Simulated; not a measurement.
# KB2O5Cu, r2SCAN: a self-consistent calculation at fixed positions

Program: an electronic-structure code (development build), plane waves with its own PAW datasets. The cell is a known structure type with other elements put in, then strained and with its atoms displaced. It was generated, and needn't be a real material.

## Input

Lengths are in Å, energies in eV and positions fractional. Keys for the starting density, mixing and convergence are left out.

```yaml
crystal:
  lattice:
    - [3.263198, 4.627127, 0.033866]
    - [3.267423, -4.630117, -0.045584]
    - [0.434852, -0.034423, -4.05778]
  atoms:
    - { symbol: K, position: [0.006558, 0.00463, 0.00055] }
    - { symbol: B, position: [0.494199, 0.889758, 0.598103] }
    - { symbol: B, position: [0.12892, 0.519746, 0.411108] }
    - { symbol: O, position: [0.261601, 0.782942, 0.494723] }
    - { symbol: O, position: [0.526613, 0.087868, 0.767398] }
    - { symbol: O, position: [0.929106, 0.440243, 0.241519] }
    - { symbol: O, position: [0.674494, 0.778502, 0.521908] }
    - { symbol: O, position: [0.225553, 0.334289, 0.484273] }
    - { symbol: Cu, position: [0.578679, 0.401779, 0.493316] }
kpoints:
  mp_grid: { grid: [4, 4, 5], shift: [0.0, 0.5, 0.5] }
magnetization:
  spin_polarized: false
scf:
  occupations: { method: fermi_dirac }
  lower_state_search: "off"
hamiltonian:
  pseudopotentials: { kind: paw }
  xc: r2scan
basis:
  ecutwfc: 500
```

## Result

- Free energy: -11332.9371 eV per cell, -1259.2152 eV per atom (its zero depends on the PAW datasets)
- Energy extrapolated to zero smearing: -11332.9249 eV per cell
- Valence electrons: 64
- k-points at the start of the run: 40
- Spin: not polarised

Electrons near each atom are the smooth valence density's integral over a sphere (radii in Å: K 1.40, B 1.15, O 0.95, Cu 1.40). The spheres may overlap, only waves up to 11 Å⁻¹ are summed, and the values aren't ionic charges.

| Atom | Electrons |
|---|---|
| K 1 | 7.85 |
| B 2 | 5.51 |
| B 3 | 5.17 |
| O 4 | 6.00 |
| O 5 | 5.85 |
| O 6 | 5.82 |
| O 7 | 5.77 |
| O 8 | 5.82 |
| Cu 9 | 18.61 |

Long-wave Fourier components of the smooth valence density, as its integral over the cell times exp(-iG·r), in electrons:

| h k l | d, Å | Re | Im |
|---|---|---|---|
| 1 0 0 | 5.317 | -11.0 | 3.46 |
| 0 1 0 | 5.313 | -8.19 | -7.31 |
| 1 -1 0 | 4.628 | 3.89 | -9.06 |
| 0 0 1 | 4.057 | -27.1 | -0.59 |
| 0 1 1 | 3.389 | 18.0 | 12.7 |
| 1 0 1 | 3.356 | 20.5 | -11.1 |
| 1 1 0 | 3.246 | 7.35 | 0.30 |
| 1 0 -1 | 3.109 | 19.9 | 8.65 |
| 0 1 -1 | 3.081 | 18.9 | -8.05 |
| 1 -1 -1 | 3.077 | -3.81 | 6.19 |
| 1 -1 1 | 3.025 | -2.39 | 6.78 |
| 2 -1 0 | 2.788 | 5.40 | 16.1 |
| 1 -2 0 | 2.786 | 6.72 | 12.1 |
| 1 1 1 | 2.680 | -9.49 | -2.37 |

This state isn't known to be the ground state.
